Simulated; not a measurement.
# Nb4Ir4Ge4, r2SCAN: a self-consistent calculation at fixed positions

Program: an electronic-structure code (development build), plane waves with its own PAW datasets. The cell is a crystal's, with a point defect. It was generated, and needn't be a real material.

## Input

Lengths are in Å, energies in eV and positions fractional. Keys for the starting density, mixing and convergence are left out.

```yaml
crystal:
  lattice:
    - [6.395952, 0.014133, 0.045337]
    - [0.008522, 3.745482, -0.005781]
    - [0.052054, -0.011008, 7.280283]
  atoms:
    - { symbol: Nb, position: [0.971586, 0.275292, 0.660771] }
    - { symbol: Ir, position: [0.531736, 0.746073, 0.175336] }
    - { symbol: Nb, position: [0.48083, 0.257453, 0.823679] }
    - { symbol: Nb, position: [0.013137, 0.712776, 0.332175] }
    - { symbol: Ir, position: [0.373829, 0.248084, 0.440328] }
    - { symbol: Nb, position: [0.145143, 0.744659, 0.943634] }
    - { symbol: Ir, position: [0.870517, 0.246291, 0.059459] }
    - { symbol: Ir, position: [0.656058, 0.758061, 0.551948] }
    - { symbol: Ge, position: [0.765182, 0.288255, 0.363134] }
    - { symbol: Ge, position: [0.751349, 0.759517, 0.868243] }
    - { symbol: Ge, position: [0.239871, 0.22018, 0.130688] }
    - { symbol: Ge, position: [0.269916, 0.735362, 0.625785] }
kpoints:
  mp_grid: { grid: [3, 5, 3], shift: [0.0, 0.0, 0.5] }
magnetization:
  spin_polarized: false
scf:
  occupations: { method: cold, width: 0.0137 }
  lower_state_search: "off"
hamiltonian:
  pseudopotentials: { kind: paw }
  xc: r2scan
basis:
  ecutwfc: 500
```

## Result

- Free energy: -83262.6325 eV per cell, -6938.5527 eV per atom (its zero depends on the PAW datasets)
- Energy extrapolated to zero smearing: -83262.6323 eV per cell
- Valence electrons: 176
- k-points at the start of the run: 23
- Spin: not polarised

Electrons near each atom are the smooth valence density's integral over a sphere (radii in Å: Nb 1.40, Ir 1.40, Ge 1.40). The spheres may overlap, only waves up to 11 Å⁻¹ are summed, and the values aren't ionic charges.

| Atom | Electrons |
|---|---|
| Nb 1 | 11.49 |
| Ir 2 | 15.99 |
| Nb 3 | 11.46 |
| Nb 4 | 11.64 |
| Ir 5 | 16.39 |
| Nb 6 | 11.93 |
| Ir 7 | 16.53 |
| Ir 8 | 16.50 |
| Ge 9 | 14.25 |
| Ge 10 | 13.90 |
| Ge 11 | 13.95 |
| Ge 12 | 13.95 |

Long-wave Fourier components of the smooth valence density, as the integral over the cell of the density times exp(-iG·r), in electrons:

| h k l | d, Å | Re | Im |
|---|---|---|---|
| 0 0 1 | 7.280 | -3.48 | -6.65 |
| 1 0 0 | 6.395 | -4.94 | 6.62 |
| 1 0 1 | 4.839 | 11.4 | 1.12 |
| 1 0 -1 | 4.771 | 10.6 | 0.63 |
| 0 1 0 | 3.745 | -4.21 | 0.39 |
| 0 0 2 | 3.640 | 9.92 | -5.21 |
| 0 1 -1 | 3.335 | 19.3 | -2.56 |
| 0 1 1 | 3.326 | -10.1 | -1.32 |
| 1 1 0 | 3.238 | -6.94 | -9.31 |
| 1 -1 0 | 3.226 | 1.57 | 5.10 |
| 2 0 0 | 3.198 | -15.5 | 6.60 |
| 1 0 2 | 3.183 | -14.1 | 0.84 |
| 1 0 -2 | 3.144 | 18.4 | -0.35 |
| 1 1 1 | 2.964 | -7.16 | -2.94 |

This state isn't known to be the ground state.
